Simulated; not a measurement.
# Mg4, RPBE: a self-consistent calculation at fixed positions

Program: an electronic-structure code (development build), plane waves with its own PAW datasets. The cell is strained, with displaced atoms. It was generated, and needn't be a real material.

## Input

Lengths are in Å, energies in eV and positions fractional. Keys for the starting density, mixing and convergence are left out.

```yaml
crystal:
  lattice:
    - [4.827245, 2.820898, -0.160916]
    - [-1.538245, 2.698205, 0.018932]
    - [-0.146072, -0.048825, 4.978455]
  atoms:
    - { symbol: Mg, position: [0.188368, 0.451739, 0.286263] }
    - { symbol: Mg, position: [0.597953, 0.965125, 0.244733] }
    - { symbol: Mg, position: [0.322512, 0.023178, 0.828368] }
    - { symbol: Mg, position: [0.905899, 0.497763, 0.732211] }
kpoints:
  mp_grid: { grid: [3, 6, 4], shift: [0.5, 0.0, 0.5] }
magnetization:
  spin_polarized: false
scf:
  occupations: { method: gaussian, width: 0.0291 }
  lower_state_search: "off"
hamiltonian:
  pseudopotentials: { kind: paw }
  xc: rpbe
basis:
  ecutwfc: 420
```

## Result

- Free energy: -7705.1961 eV per cell, -1926.2990 eV per atom (its zero depends on the PAW datasets)
- Energy extrapolated to zero smearing: -7705.1958 eV per cell
- Valence electrons: 40
- k-points at the start of the run: 36
- Spin: not polarised

Electrons near each atom are the smooth valence density's integral over a sphere (radii in Å: Mg 1.40). The spheres may overlap, only waves up to 11 Å⁻¹ are summed, and the values aren't ionic charges.

| Atom | Electrons |
|---|---|
| Mg 1 | 9.02 |
| Mg 2 | 8.98 |
| Mg 3 | 9.05 |
| Mg 4 | 8.93 |

Long-wave Fourier components of the smooth valence density, as its integral over the cell times exp(-iG·r), in electrons:

| h k l | d, Å | Re | Im |
|---|---|---|---|
| 1 0 0 | 5.583 | -0.43 | -6.10 |
| 0 0 1 | 4.972 | 1.45 | -0.85 |
| 1 0 -1 | 3.827 | -2.56 | -9.03 |
| 1 0 1 | 3.608 | -3.86 | 4.83 |
| 0 1 0 | 3.106 | 0.09 | -1.74 |
| 2 0 0 | 2.792 | -4.20 | 0.51 |
| 1 1 0 | 2.727 | -19.9 | -1.60 |
| 1 -1 0 | 2.701 | -12.7 | 1.61 |
| 0 1 1 | 2.649 | 5.98 | -1.09 |
| 0 1 -1 | 2.619 | 5.04 | 1.18 |
| 2 0 -1 | 2.498 | 19.8 | 1.30 |
| 0 0 2 | 2.486 | -22.1 | 6.31 |
| 1 -1 -1 | 2.414 | -19.9 | -1.55 |
| 1 1 -1 | 2.409 | -15.8 | -4.54 |

This state isn't known to be the ground state.
